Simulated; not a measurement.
# Dy2Ge6, r2SCAN: a self-consistent calculation at fixed positions

Program: an electronic-structure code (development build), plane waves with its own PAW datasets. The cell is a slab in vacuum. It was generated, and needn't be a real material.

## Input

Lengths are in Å, energies in eV and positions fractional. Keys for the starting density, mixing and convergence are left out.

```yaml
crystal:
  lattice:
    - [11.814049, 0.0, 0.0]
    - [0.120304, 3.977735, 0.0]
    - [0.0, 0.0, 19.98305914]
  atoms:
    - { symbol: Dy, position: [0.265473, 0.761503, 0.51535828] }
    - { symbol: Dy, position: [0.843213, 0.273474, 0.4253603] }
    - { symbol: Ge, position: [0.00485, 0.75423, 0.4934126] }
    - { symbol: Ge, position: [0.126926, 0.245866, 0.45254969] }
    - { symbol: Ge, position: [0.523505, 0.763214, 0.54484254] }
    - { symbol: Ge, position: [0.772359, 0.270638, 0.5746397] }
    - { symbol: Ge, position: [0.675366, 0.742144, 0.49258329] }
    - { symbol: Ge, position: [0.442169, 0.209355, 0.46149672] }
kpoints:
  mp_grid: { grid: [2, 5, 1], shift: [0.5, 0.5, 0.0] }
magnetization:
  spin_polarized: false
scf:
  occupations: { method: gaussian, width: 0.1456 }
  lower_state_search: standard
hamiltonian:
  pseudopotentials: { kind: paw }
  xc: r2scan
efield:
  axis: 3
  dipole_correction: true
basis:
  ecutwfc: 500
```

## Result

- Free energy: -47039.7996 eV per cell, -5879.9749 eV per atom (its zero depends on the PAW datasets)
- Energy extrapolated to zero smearing: -47039.6243 eV per cell
- Valence electrons: 124
- k-points at the start of the run: 5
- Spin: not polarised

Electrons near each atom are the smooth valence density's integral over a sphere (radii in Å: Dy 1.40, Ge 1.40). The spheres may overlap, only waves up to 11 Å⁻¹ are summed, and the values aren't ionic charges.

| Atom | Electrons |
|---|---|
| Dy 1 | 17.83 |
| Dy 2 | 17.79 |
| Ge 3 | 12.85 |
| Ge 4 | 12.91 |
| Ge 5 | 13.13 |
| Ge 6 | 12.50 |
| Ge 7 | 13.17 |
| Ge 8 | 12.67 |

Long-wave Fourier components of the smooth valence density, as its integral over the cell times exp(-iG·r), in electrons:

| h k l | d, Å | Re | Im |
|---|---|---|---|
| 0 0 1 | 19.983 | -117 | -5.46 |
| 1 0 0 | 11.809 | 1.33 | 9.50 |
| 1 0 1 | 10.166 | -1.84 | -14.6 |
| 1 0 -1 | 10.166 | 0.82 | 0.85 |
| 0 0 2 | 9.992 | 99.0 | 9.84 |
| 1 0 2 | 7.628 | 0.74 | 13.7 |
| 1 0 -2 | 7.628 | -3.98 | -13.9 |
| 0 0 3 | 6.661 | -73.7 | -12.4 |
| 2 0 0 | 5.904 | -9.18 | 3.84 |
| 1 0 3 | 5.802 | 1.28 | -8.19 |
| 1 0 -3 | 5.802 | 7.13 | 26.2 |
| 2 0 1 | 5.662 | 11.7 | -5.17 |
| 2 0 -1 | 5.662 | 3.91 | 0.73 |
| 2 0 2 | 5.083 | -10.7 | 3.23 |

This state isn't known to be the ground state.
